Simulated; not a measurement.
# Mn2Sn2O6, LDA +U: a self-consistent calculation at fixed positions

Program: an electronic-structure code (development build), plane waves with its own PAW datasets. The cell is strained, with displaced atoms. It was generated, and needn't be a real material.

## Input

Lengths are in Å, energies in eV and positions fractional. Keys for the starting density, mixing and convergence are left out.

```yaml
crystal:
  lattice:
    - [-0.066141, -3.006132, 4.413629]
    - [2.562196, -1.656632, -4.423937]
    - [3.165113, 1.65619, 4.337738]
  atoms:
    - { symbol: Mn, position: [0.634869, 0.346332, 0.070431] }
    - { symbol: Mn, position: [0.343924, 0.635366, 0.93083] }
    - { symbol: Sn, position: [0.837339, 0.142072, 0.447944] }
    - { symbol: Sn, position: [0.150849, 0.852854, 0.5506] }
    - { symbol: O, position: [0.042481, 0.565924, 0.74479] }
    - { symbol: O, position: [0.458221, 0.231569, 0.743468] }
    - { symbol: O, position: [0.766308, 0.953373, 0.742442] }
    - { symbol: O, position: [0.959143, 0.452181, 0.266086] }
    - { symbol: O, position: [0.554972, 0.783972, 0.263035] }
    - { symbol: O, position: [0.239381, 0.040628, 0.244154] }
kpoints:
  mp_grid: { grid: [4, 4, 4], shift: [0.0, 0.0, 0.0] }
magnetization:
  spin_polarized: false
scf:
  occupations: { method: tetrahedron }
hamiltonian:
  pseudopotentials: { kind: paw }
  xc: lda
  hubbard:
    projectors: all-electron-ortho-atomic
    sites: [{ species: Mn, l: d, u_eff: 1.38 }]
basis:
  ecutwfc: 420
```

## Result

- Free energy: -22765.5307 eV per cell, -2276.5531 eV per atom (its zero depends on the PAW datasets)
- Valence electrons: 94
- k-points at the start of the run: 36
- Spin: not polarised

Electrons near each atom are the smooth valence density's integral over a sphere (radii in Å: Mn 1.40, Sn 1.40, O 0.95). The spheres may overlap, only waves up to 11 Å⁻¹ are summed, and the values aren't ionic charges.

| Atom | Electrons |
|---|---|
| Mn 1 | 14.36 |
| Mn 2 | 14.33 |
| Sn 3 | 12.89 |
| Sn 4 | 12.85 |
| O 5 | 5.67 |
| O 6 | 5.69 |
| O 7 | 5.66 |
| O 8 | 5.69 |
| O 9 | 5.71 |
| O 10 | 5.65 |

Eigenvalues of the Hubbard occupation matrices (for one spin):

- Mn 1 3d: 0.15 0.19 0.64 0.88 0.95
- Mn 2 3d: 0.16 0.18 0.67 0.86 0.94

Long-wave Fourier components of the smooth valence density, as its integral over the cell times exp(-iG·r), in electrons:

| h k l | d, Å | Re | Im |
|---|---|---|---|
| 0 0 1 | 4.763 | 1.09 | -0.14 |
| 0 1 0 | 4.418 | -0.44 | 0.02 |
| 1 -1 1 | 4.394 | -1.14 | 0.07 |
| 1 0 0 | 4.371 | -2.61 | -0.23 |
| 1 -1 0 | 3.949 | -17.2 | -0.82 |
| 1 0 1 | 3.851 | -14.5 | -1.06 |
| 0 1 -1 | 3.838 | -14.8 | -0.25 |
| 0 1 1 | 2.854 | -27.1 | -1.73 |
| 1 0 -1 | 2.824 | -26.1 | -2.20 |
| 1 -1 2 | 2.799 | -27.3 | -0.60 |
| 1 -2 1 | 2.686 | 22.8 | -1.10 |
| 2 -1 1 | 2.669 | 22.2 | 2.73 |
| 1 1 0 | 2.644 | 21.5 | 3.88 |
| 1 -1 -1 | 2.465 | 2.64 | -0.78 |

This state isn't known to be the ground state.
